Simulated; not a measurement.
# Na2Fe2F6, a composed functional +U: a self-consistent calculation at fixed positions

Program: an electronic-structure code (development build), plane waves with its own PAW datasets. The cell is a slab in vacuum. It was generated, and needn't be a real material.

## Input

Lengths are in Å, energies in eV and positions fractional. Keys for the starting density, mixing and convergence are left out.

```yaml
crystal:
  lattice:
    - [7.410568, 0.0, 0.0]
    - [-0.061528, 3.084625, 0.0]
    - [0.0, 0.0, 20.399673]
  atoms:
    - { symbol: Na, position: [0.744468, 0.970037, 0.103443] }
    - { symbol: Na, position: [0.254707, 0.449348, 0.100098] }
    - { symbol: Fe, position: [0.002769, 0.46473, 0.225307] }
    - { symbol: Fe, position: [0.502789, 0.488895, 0.225021] }
    - { symbol: F, position: [0.744404, 0.450387, 0.182775] }
    - { symbol: F, position: [0.249351, 0.963712, 0.01894] }
    - { symbol: F, position: [0.059968, 0.944162, 0.164478] }
    - { symbol: F, position: [0.557069, 0.491346, 0.041112] }
    - { symbol: F, position: [0.942617, 0.456313, 0.041691] }
    - { symbol: F, position: [0.440407, 0.960854, 0.161282] }
kpoints:
  mp_grid: { grid: [3, 6, 1], shift: [0.0, 0.0, 0.0] }
magnetization:
  spin_polarized: false
scf:
  occupations: { method: fermi_dirac }
  lower_state_search: "off"
hamiltonian:
  pseudopotentials: { kind: paw }
  xc: { exchange: r2scan, correlation: pbesol }
  hubbard:
    projectors: all-electron-ortho-atomic
    sites: [{ species: Fe, l: d, u_eff: 5.25 }]
basis:
  ecutwfc: 500
```

## Result

- Free energy: -16816.8386 eV per cell, -1681.6839 eV per atom (its zero depends on the PAW datasets)
- Energy extrapolated to zero smearing: -16816.6758 eV per cell
- Valence electrons: 92
- k-points at the start of the run: 10
- Spin: not polarised

Electrons near each atom are the smooth valence density's integral over a sphere (radii in Å: Na 1.40, Fe 1.40, F 0.96). The spheres may overlap, only waves up to 11 Å⁻¹ are summed, and the values aren't ionic charges.

| Atom | Electrons |
|---|---|
| Na 1 | 8.35 |
| Na 2 | 8.35 |
| Fe 3 | 15.05 |
| Fe 4 | 15.07 |
| F 5 | 6.77 |
| F 6 | 6.48 |
| F 7 | 6.75 |
| F 8 | 6.53 |
| F 9 | 6.52 |
| F 10 | 6.74 |

Eigenvalues of the Hubbard occupation matrices (for one spin):

- Fe 3 3d: 0.06 0.08 1.00 1.00 1.00
- Fe 4 3d: 0.07 0.08 1.00 1.00 1.00

Long-wave Fourier components of the smooth valence density, as its integral over the cell times exp(-iG·r), in electrons:

| h k l | d, Å | Re | Im |
|---|---|---|---|
| 0 0 1 | 20.400 | 49.9 | -64.3 |
| 0 0 2 | 10.200 | -16.1 | -51.7 |
| 1 0 0 | 7.409 | -0.77 | -0.22 |
| 1 0 1 | 6.964 | 1.82 | -1.53 |
| 1 0 -1 | 6.964 | -3.12 | -2.44 |
| 0 0 3 | 6.800 | -22.5 | -0.23 |
| 1 0 2 | 5.995 | 1.35 | -4.05 |
| 1 0 -2 | 5.995 | -1.79 | -5.66 |
| 0 0 4 | 5.100 | 13.4 | 10.3 |
| 1 0 3 | 5.010 | -1.02 | -4.04 |
| 1 0 -3 | 5.010 | 1.86 | -5.53 |
| 1 0 4 | 4.201 | -1.30 | -1.59 |
| 1 0 -4 | 4.201 | 2.93 | -1.94 |
| 0 0 5 | 4.080 | 21.9 | -18.2 |

This state isn't known to be the ground state.
